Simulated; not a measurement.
# O5H6Y2, PBE: a self-consistent calculation at fixed positions

Program: an electronic-structure code (development build), plane waves with its own PAW datasets. The cell is a crystal's, with a point defect. It was generated, and needn't be a real material.

## Input

Lengths are in Å, energies in eV and positions fractional. Keys for the starting density, mixing and convergence are left out.

```yaml
crystal:
  lattice:
    - [6.296195, 0.096332, -0.020129]
    - [-3.064671, 5.516228, -0.00165]
    - [-0.011394, -0.007657, 3.670869]
  atoms:
    - { symbol: O, position: [0.397112, 0.309226, 0.257139] }
    - { symbol: O, position: [0.081943, 0.393837, 0.753695] }
    - { symbol: O, position: [0.603205, 0.684483, 0.751406] }
    - { symbol: O, position: [0.916769, 0.604442, 0.249166] }
    - { symbol: O, position: [0.311169, 0.914659, 0.750222] }
    - { symbol: H, position: [0.257761, 0.144246, 0.249119] }
    - { symbol: H, position: [0.114606, 0.257354, 0.750856] }
    - { symbol: H, position: [0.855975, 0.114522, 0.245448] }
    - { symbol: H, position: [0.743061, 0.856264, 0.752316] }
    - { symbol: H, position: [0.888463, 0.744361, 0.254112] }
    - { symbol: H, position: [0.143145, 0.883438, 0.748877] }
    - { symbol: "Y", position: [0.329599, 0.661797, 0.252957] }
    - { symbol: "Y", position: [0.665704, 0.330233, 0.751645] }
kpoints:
  mp_grid: { grid: [3, 3, 5], shift: [0.5, 0.0, 0.5] }
magnetization:
  spin_polarized: false
scf:
  occupations: { method: fermi_dirac }
  lower_state_search: "off"
hamiltonian:
  pseudopotentials: { kind: paw }
  xc: pbe
basis:
  ecutwfc: 420
```

## Result

- Free energy: -10639.5002 eV per cell, -818.4231 eV per atom (its zero depends on the PAW datasets)
- Energy extrapolated to zero smearing: -10639.5002 eV per cell
- Valence electrons: 58
- k-points at the start of the run: 23
- Spin: not polarised

Electrons near each atom are the smooth valence density's integral over a sphere (radii in Å: O 0.95, H 0.66, Y 1.40). The spheres may overlap, only waves up to 11 Å⁻¹ are summed, and the values aren't ionic charges.

| Atom | Electrons |
|---|---|
| O 1 | 5.82 |
| O 2 | 5.83 |
| O 3 | 5.80 |
| O 4 | 5.83 |
| O 5 | 5.83 |
| H 6 | 0.99 |
| H 7 | 1.04 |
| H 8 | 0.57 |
| H 9 | 0.92 |
| H 10 | 1.03 |
| H 11 | 1.02 |
| Y 12 | 8.72 |
| Y 13 | 8.68 |

Long-wave Fourier components of the smooth valence density, as its integral over the cell times exp(-iG·r), in electrons:

| h k l | d, Å | Re | Im |
|---|---|---|---|
| 0 1 0 | 5.562 | -14.7 | 2.40 |
| 1 0 0 | 5.551 | -7.32 | -5.11 |
| 1 -1 0 | 5.408 | -5.36 | -3.20 |
| 0 0 1 | 3.671 | -0.06 | 4.74 |
| 1 1 0 | 3.238 | -0.16 | -4.26 |
| 1 -2 0 | 3.154 | 4.37 | -0.73 |
| 2 -1 0 | 3.147 | 0.81 | 5.03 |
| 1 0 -1 | 3.072 | 5.58 | 2.28 |
| 0 1 -1 | 3.070 | -3.39 | -3.77 |
| 0 1 1 | 3.058 | 3.38 | 3.80 |
| 1 0 1 | 3.051 | -5.00 | -1.75 |
| 1 -1 -1 | 3.042 | 1.22 | 3.73 |
| 1 -1 1 | 3.033 | -1.58 | -3.51 |
| 0 2 0 | 2.781 | -7.76 | 3.05 |

This state isn't known to be the ground state.
